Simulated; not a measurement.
# KLaO2, PBE: a self-consistent calculation at fixed positions

Program: an electronic-structure code (development build), plane waves with its own PAW datasets. The cell is strained, with displaced atoms. It was generated, and needn't be a real material.

## Input

Lengths are in Å, energies in eV and positions fractional. Keys for the starting density, mixing and convergence are left out.

```yaml
crystal:
  lattice:
    - [3.654245, 0.003076, -0.001866]
    - [-1.824459, 3.175124, -0.003062]
    - [-1.82938, 1.049574, 6.181557]
  atoms:
    - { symbol: K, position: [0.005389, 0.089156, 0.001142] }
    - { symbol: La, position: [0.506146, 0.525464, 0.474039] }
    - { symbol: O, position: [0.21338, 0.713133, 0.686809] }
    - { symbol: O, position: [0.839378, 0.260652, 0.286356] }
kpoints:
  mp_grid: { grid: [6, 6, 3], shift: [0.5, 0.5, 0.0] }
magnetization:
  spin_polarized: false
scf:
  occupations: { method: fermi_dirac }
  lower_state_search: "off"
hamiltonian:
  pseudopotentials: { kind: paw }
  xc: pbe
basis:
  ecutwfc: 420
```

## Result

- Free energy: -8927.8964 eV per cell, -2231.9741 eV per atom (its zero depends on the PAW datasets)
- Energy extrapolated to zero smearing: -8927.8964 eV per cell
- Valence electrons: 32
- k-points at the start of the run: 54
- Spin: not polarised

Electrons near each atom are the smooth valence density's integral over a sphere (radii in Å: K 1.40, La 1.40, O 0.95). The spheres may overlap, only waves up to 11 Å⁻¹ are summed, and the values aren't ionic charges.

| Atom | Electrons |
|---|---|
| K 1 | 7.94 |
| La 2 | 8.39 |
| O 3 | 5.62 |
| O 4 | 5.69 |

Long-wave Fourier components of the smooth valence density, as the integral over the cell of the density times exp(-iG·r), in electrons:

| h k l | d, Å | Re | Im |
|---|---|---|---|
| 0 0 1 | 6.182 | -4.24 | -1.67 |
| 0 1 0 | 3.132 | -1.26 | -2.22 |
| 1 0 0 | 3.123 | 4.54 | -0.60 |
| 1 -1 -1 | 3.120 | 0.79 | 2.63 |
| 0 0 2 | 3.091 | 1.77 | 0.05 |
| 0 1 1 | 3.003 | 0.25 | -4.08 |
| 1 0 -1 | 3.002 | 0.20 | 1.32 |
| 1 -1 0 | 2.996 | -0.20 | 5.23 |
| 0 1 -1 | 2.624 | 15.0 | -3.36 |
| 1 0 1 | 2.614 | 13.8 | -0.31 |
| 1 -1 -2 | 2.614 | 13.9 | -1.53 |
| 1 0 -2 | 2.412 | 3.17 | 0.29 |
| 0 1 2 | 2.410 | 5.89 | -1.27 |
| 1 -1 1 | 2.408 | 4.93 | 0.58 |

This state isn't known to be the ground state.
